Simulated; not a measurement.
# Al2K2O4Mo4Hf2, RPBE: a self-consistent calculation at fixed positions

Program: an electronic-structure code (development build), plane waves with its own PAW datasets. The cell is a stack of two films. It was generated, and needn't be a real material.

## Input

Lengths are in Å, energies in eV and positions fractional. Keys for the starting density, mixing and convergence are left out.

```yaml
crystal:
  lattice:
    - [5.246723, -0.015083, 0.076462]
    - [-2.636423, 4.520885, -0.04424]
    - [0.130287, -0.011822, 9.082231]
  atoms:
    - { symbol: Al, position: [0.82269, 0.035394, 0.201256] }
    - { symbol: Al, position: [0.507397, 0.380972, 0.058585] }
    - { symbol: K, position: [0.187183, 0.699678, 0.303199] }
    - { symbol: K, position: [0.523407, 0.423317, 0.430677] }
    - { symbol: O, position: [0.689186, 0.71137, 0.129881] }
    - { symbol: O, position: [0.684458, 0.219194, 0.131326] }
    - { symbol: O, position: [0.1642, 0.222896, 0.158287] }
    - { symbol: O, position: [0.846744, 0.061758, 0.382104] }
    - { symbol: Mo, position: [0.472266, 0.908903, 0.619955], spin: 2.0 }
    - { symbol: Mo, position: [0.970476, 0.865596, 0.621509], spin: 2.0 }
    - { symbol: Mo, position: [0.824174, 0.083326, 0.837464], spin: 2.0 }
    - { symbol: Mo, position: [0.968664, 0.402581, 0.619571], spin: 2.0 }
    - { symbol: Hf, position: [0.50784, 0.408456, 0.773395] }
    - { symbol: Hf, position: [0.117335, 0.724674, 0.889779] }
kpoints:
  mp_grid: { grid: [4, 4, 2], shift: [0.0, 0.5, 0.0] }
magnetization:
  spin_polarized: true
scf:
  occupations: { method: fermi_dirac }
hamiltonian:
  pseudopotentials: { kind: paw }
  xc: rpbe
basis:
  ecutwfc: 420
```

## Result

- Free energy: -57758.1254 eV per cell, -4125.5804 eV per atom (its zero depends on the PAW datasets)
- Energy extrapolated to zero smearing: -57757.9835 eV per cell
- Valence electrons: 156
- k-points at the start of the run: 16
- Spin: collinear, with every site's spin moment under 0.01 μB

Electrons near each atom are the smooth valence density's integral over a sphere (radii in Å: Al 1.40, K 1.40, O 0.95, Mo 1.40, Hf 1.40). The spheres may overlap, only waves up to 11 Å⁻¹ are summed, and the values aren't ionic charges.

| Atom | Electrons |
|---|---|
| Al 1 | 6.83 |
| Al 2 | 4.69 |
| K 3 | 7.93 |
| K 4 | 8.06 |
| O 5 | 5.96 |
| O 6 | 5.92 |
| O 7 | 5.91 |
| O 8 | 5.70 |
| Mo 9 | 13.06 |
| Mo 10 | 13.16 |
| Mo 11 | 12.85 |
| Mo 12 | 13.20 |
| Hf 13 | 24.23 |
| Hf 14 | 24.01 |

Long-wave Fourier components of the smooth valence density, as its integral over the cell times exp(-iG·r), in electrons:

| h k l | d, Å | Re | Im |
|---|---|---|---|
| 0 0 1 | 9.079 | 0.72 | 46.2 |
| 1 -1 0 | 4.546 | -4.51 | -10.8 |
| 0 0 2 | 4.540 | -23.6 | 1.75 |
| 1 0 0 | 4.524 | 6.29 | 4.27 |
| 0 1 0 | 4.513 | -7.02 | 6.06 |
| 1 -1 1 | 4.109 | 11.9 | -10.8 |
| 1 0 1 | 4.088 | 5.16 | -5.76 |
| 0 1 -1 | 4.045 | 1.14 | 11.9 |
| 0 1 1 | 4.037 | -8.02 | -3.00 |
| 1 -1 -1 | 4.023 | -16.1 | -4.43 |
| 1 0 -1 | 4.011 | 3.34 | -3.63 |
| 1 -1 2 | 3.256 | -3.83 | -3.38 |
| 1 0 2 | 3.243 | 23.0 | 3.54 |
| 0 1 -2 | 3.205 | 17.5 | 18.3 |

This state isn't known to be the ground state.
